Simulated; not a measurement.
# H6Cs2Nb2, PBE: a self-consistent calculation at fixed positions

Program: an electronic-structure code (development build), plane waves with its own PAW datasets. The cell is a known structure type with other elements put in, then strained and with its atoms displaced. It was generated, and needn't be a real material.

## Input

Lengths are in Å, energies in eV and positions fractional. Keys for the starting density, mixing and convergence are left out.

```yaml
crystal:
  lattice:
    - [5.425547, -0.013431, -0.027894]
    - [-0.015642, 6.284754, 0.028992]
    - [-2.617265, 0.042826, 7.859976]
  atoms:
    - { symbol: H, position: [0.918864, 0.250276, 0.629757] }
    - { symbol: H, position: [0.114821, 0.76795, 0.361286] }
    - { symbol: Cs, position: [0.172821, 0.728178, 0.768108] }
    - { symbol: Cs, position: [0.826851, 0.283106, 0.237783] }
    - { symbol: H, position: [0.6765, 0.457641, 0.843596] }
    - { symbol: H, position: [0.27825, 0.938024, 0.162636] }
    - { symbol: H, position: [0.303112, 0.536619, 0.163012] }
    - { symbol: H, position: [0.707187, 0.040575, 0.829541] }
    - { symbol: Nb, position: [0.735365, 0.2505, 0.762772] }
    - { symbol: Nb, position: [0.242463, 0.749308, 0.225793] }
kpoints:
  mp_grid: { grid: [4, 3, 3], shift: [0.5, 0.0, 0.0] }
magnetization:
  spin_polarized: false
scf:
  occupations: { method: fermi_dirac }
  lower_state_search: "off"
hamiltonian:
  pseudopotentials: { kind: paw }
  xc: pbe
basis:
  ecutwfc: 420
```

## Result

- Free energy: -20528.6377 eV per cell, -2052.8638 eV per atom (its zero depends on the PAW datasets)
- Energy extrapolated to zero smearing: -20528.4126 eV per cell
- Valence electrons: 50
- k-points at the start of the run: 18
- Spin: not polarised

Electrons near each atom are the smooth valence density's integral over a sphere (radii in Å: H 0.66, Cs 1.40, Nb 1.40). The spheres may overlap, only waves up to 11 Å⁻¹ are summed, and the values aren't ionic charges.

| Atom | Electrons |
|---|---|
| H 1 | 0.72 |
| H 2 | 0.84 |
| Cs 3 | 6.67 |
| Cs 4 | 6.67 |
| H 5 | 0.81 |
| H 6 | 1.03 |
| H 7 | 0.83 |
| H 8 | 0.89 |
| Nb 9 | 11.78 |
| Nb 10 | 12.14 |

Long-wave Fourier components of the smooth valence density, as its integral over the cell times exp(-iG·r), in electrons:

| h k l | d, Å | Re | Im |
|---|---|---|---|
| 0 0 1 | 7.846 | 4.84 | 0.03 |
| 0 1 0 | 6.285 | -2.33 | 0.17 |
| 1 0 0 | 5.139 | 5.48 | -0.24 |
| 1 0 -1 | 5.117 | 12.5 | 0.63 |
| 0 1 1 | 4.927 | 10.5 | 1.43 |
| 0 1 -1 | 4.883 | -11.2 | 0.59 |
| 1 -1 -1 | 3.983 | -4.73 | -0.55 |
| 1 -1 0 | 3.982 | -27.7 | -1.39 |
| 1 1 0 | 3.975 | 26.9 | 0.87 |
| 1 1 -1 | 3.953 | 7.65 | 0.39 |
| 0 0 2 | 3.923 | -27.3 | -0.89 |
| 1 0 1 | 3.779 | -13.3 | -1.88 |
| 1 0 -2 | 3.752 | 1.31 | 0.16 |
| 0 1 2 | 3.342 | 2.43 | 0.15 |

This state isn't known to be the ground state.
